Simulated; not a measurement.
# Gd2Ir4, r2SCAN: a self-consistent calculation at fixed positions

Program: an electronic-structure code (development build), plane waves with its own PAW datasets. The cell is a slab in vacuum. It was generated, and needn't be a real material.

## Input

Lengths are in Å, energies in eV and positions fractional. Keys for the starting density, mixing and convergence are left out.

```yaml
crystal:
  lattice:
    - [5.383452, 0.0, 0.0]
    - [2.758999, 4.600261, 0.0]
    - [0.0, 0.0, 12.669497]
  atoms:
    - { symbol: Gd, position: [0.25872, 0.153103, 0.200902] }
    - { symbol: Gd, position: [0.523158, 0.495746, 0.277328] }
    - { symbol: Ir, position: [0.703571, 0.716661, 0.056504] }
    - { symbol: Ir, position: [0.699862, 0.20905, 0.087591] }
    - { symbol: Ir, position: [0.186877, 0.642438, 0.041819] }
    - { symbol: Ir, position: [0.855627, 0.786822, 0.255764] }
kpoints:
  mp_grid: { grid: [4, 4, 1], shift: [0.5, 0.0, 0.0] }
magnetization:
  spin_polarized: false
scf:
  occupations: { method: fermi_dirac, width: 0.0317 }
  lower_state_search: standard
hamiltonian:
  pseudopotentials: { kind: paw }
  xc: r2scan
basis:
  ecutwfc: 500
```

## Result

- Free energy: -66467.0002 eV per cell, -11077.8334 eV per atom (its zero depends on the PAW datasets)
- Energy extrapolated to zero smearing: -66466.9732 eV per cell
- Valence electrons: 104
- k-points at the start of the run: 8
- Spin: not polarised

Electrons near each atom are the smooth valence density's integral over a sphere (radii in Å: Gd 1.40, Ir 1.40). The spheres may overlap, only waves up to 11 Å⁻¹ are summed, and the values aren't ionic charges.

| Atom | Electrons |
|---|---|
| Gd 1 | 15.93 |
| Gd 2 | 15.95 |
| Ir 3 | 15.89 |
| Ir 4 | 15.93 |
| Ir 5 | 15.81 |
| Ir 6 | 15.86 |

Long-wave Fourier components of the smooth valence density, as its integral over the cell times exp(-iG·r), in electrons:

| h k l | d, Å | Re | Im |
|---|---|---|---|
| 0 0 1 | 12.669 | 47.1 | -68.5 |
| 0 0 2 | 6.335 | -11.3 | -33.4 |
| 1 1 0 | 4.676 | -0.71 | 14.3 |
| 1 0 0 | 4.617 | -8.97 | 12.1 |
| 0 1 0 | 4.600 | -10.5 | 11.9 |
| 1 1 1 | 4.387 | 5.82 | 11.6 |
| 1 1 -1 | 4.387 | -7.16 | 6.25 |
| 1 0 1 | 4.338 | 6.79 | 13.6 |
| 1 0 -1 | 4.338 | -7.65 | -2.16 |
| 0 1 1 | 4.324 | -0.69 | 11.3 |
| 0 1 -1 | 4.324 | -5.51 | 2.77 |
| 0 0 3 | 4.223 | 11.3 | -0.64 |
| 1 1 2 | 3.762 | 9.35 | 9.47 |
| 1 1 -2 | 3.762 | 2.64 | 0.38 |

This state isn't known to be the ground state.
